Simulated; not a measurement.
# S4Zn2, a composed functional: a self-consistent calculation at fixed positions

Program: an electronic-structure code (development build), plane waves with its own PAW datasets. The cell is a known structure type with other elements put in, at an estimated volume, with no exact symmetry. It was generated, and needn't be a real material.

## Input

Lengths are in Å, energies in eV and positions fractional. Keys for the starting density, mixing and convergence are left out.

```yaml
crystal:
  lattice:
    - [3.53308334, -0.02021623, 0.03472749]
    - [-0.02021623, 3.56454361, -0.00605265]
    - [0.07085166, -0.01234768, 7.36440445]
  atoms:
    - { symbol: S, position: [0.997103, 0.957275, 0.99389] }
    - { symbol: S, position: [0.486517, 0.479561, 0.999145] }
    - { symbol: S, position: [0.474962, 0.976152, 0.639243] }
    - { symbol: S, position: [0.037265, 0.477928, 0.384643] }
    - { symbol: Zn, position: [0.503969, 0.046717, 0.262726] }
    - { symbol: Zn, position: [0.995126, 0.506862, 0.723318] }
kpoints:
  mp_grid: { grid: [5, 5, 3], shift: [0.0, 0.0, 0.5] }
magnetization:
  spin_polarized: false
scf:
  occupations: { method: fermi_dirac }
  lower_state_search: "off"
hamiltonian:
  pseudopotentials: { kind: paw }
  xc: { exchange: { b88: 0.58, rpw86: 0.42 }, correlation: pbe }
basis:
  ecutwfc: 420
```

## Result

- Free energy: -10311.2356 eV per cell, -1718.5393 eV per atom (its zero depends on the PAW datasets)
- Energy extrapolated to zero smearing: -10311.1397 eV per cell
- Valence electrons: 48
- k-points at the start of the run: 38
- Spin: not polarised

Electrons near each atom are the smooth valence density's integral over a sphere (radii in Å: S 1.32, Zn 1.40). The spheres may overlap, only waves up to 11 Å⁻¹ are summed, and the values aren't ionic charges.

| Atom | Electrons |
|---|---|
| S 1 | 5.32 |
| S 2 | 5.32 |
| S 3 | 5.26 |
| S 4 | 5.26 |
| Zn 5 | 11.17 |
| Zn 6 | 11.25 |

Long-wave Fourier components of the smooth valence density, as the integral over the cell of the density times exp(-iG·r), in electrons:

| h k l | d, Å | Re | Im |
|---|---|---|---|
| 0 0 1 | 7.363 | 0.28 | 0.65 |
| 0 0 2 | 3.682 | -11.4 | -1.25 |
| 0 1 0 | 3.564 | -0.48 | -1.78 |
| 1 0 0 | 3.532 | -0.04 | -1.00 |
| 0 1 -1 | 3.212 | 4.58 | 13.1 |
| 1 0 1 | 3.209 | -1.18 | 13.7 |
| 0 1 1 | 3.204 | -2.52 | -12.0 |
| 1 0 -1 | 3.161 | -0.88 | -12.6 |
| 1 0 2 | 2.574 | 1.10 | -0.38 |
| 0 1 -2 | 2.565 | -1.61 | 1.97 |
| 0 1 2 | 2.557 | 0.35 | 2.12 |
| 1 0 -2 | 2.525 | 0.67 | -0.45 |
| 1 -1 0 | 2.523 | -14.7 | -2.52 |
| 1 1 0 | 2.495 | -14.5 | 3.04 |

This state isn't known to be the ground state.
